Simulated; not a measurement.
# PLa, PBE0: a self-consistent calculation at fixed positions

Program: an electronic-structure code (development build), plane waves with its own PAW datasets. The cell is a known structure type with other elements put in, at an estimated volume. It was generated, and needn't be a real material.

## Input

Lengths are in Å, energies in eV and positions fractional. Keys for the starting density, mixing and convergence are left out.

```yaml
crystal:
  lattice:
    - [0.0, 2.921221, 2.921221]
    - [2.921221, 0.0, 2.921221]
    - [2.921221, 2.921221, 0.0]
  atoms:
    - { symbol: P, position: [0.0, 0.0, 0.0] }
    - { symbol: La, position: [0.5, 0.5, 0.5] }
kpoints:
  mp_grid: { grid: [3, 3, 3], shift: [0, 0, 0] }
magnetization:
  spin_polarized: false
scf:
  occupations: { method: cold, width: 0.0149 }
hamiltonian:
  pseudopotentials: { kind: paw }
  xc: pbe0
basis:
  ecutwfc: 420
```

## Result

The hybrid ran on the mesh above. Its free energy and density were then corrected to a 5×5×5 mesh, by adding the change that a PBE run showed between the two meshes.

- Free energy: -7013.0139 eV per cell, -3506.5069 eV per atom (its zero depends on the PAW datasets)
- Valence electrons: 16
- k-points at the start of the run: 4
- Spin: not polarised

Electrons near each atom are the smooth valence density's integral over a sphere (radii in Å: P 1.39, La 1.40). The spheres may overlap, only waves up to 11 Å⁻¹ are summed, and the values aren't ionic charges.

| Atom | Electrons |
|---|---|
| P 1 | 4.66 |
| La 2 | 8.22 |

Long-wave Fourier components of the smooth valence density, as its integral over the cell times exp(-iG·r), in electrons:

| h k l | d, Å | Re | Im |
|---|---|---|---|
| 0 0 1 | 3.373 | -2.44 | 0.00 |
| 0 1 0 | 3.373 | -2.44 | 0.00 |
| 1 0 0 | 3.373 | -2.44 | 0.00 |
| 1 1 1 | 3.373 | -2.44 | 0.00 |
| 0 1 1 | 2.921 | 5.53 | 0.00 |
| 1 0 1 | 2.921 | 5.53 | 0.00 |
| 1 1 0 | 2.921 | 5.53 | 0.00 |
| 0 1 -1 | 2.066 | 1.95 | 0.00 |
| 1 0 -1 | 2.066 | 1.95 | 0.00 |
| 1 1 2 | 2.066 | 1.95 | 0.00 |
| 1 2 1 | 2.066 | 1.95 | 0.00 |
| 1 -1 0 | 2.066 | 1.95 | 0.00 |
| 2 1 1 | 2.066 | 1.95 | 0.00 |
| 1 1 -1 | 1.762 | -0.82 | 0.00 |

A later search on this cell and these settings reached a state 42 meV per atom lower, so the state above isn't the ground state.
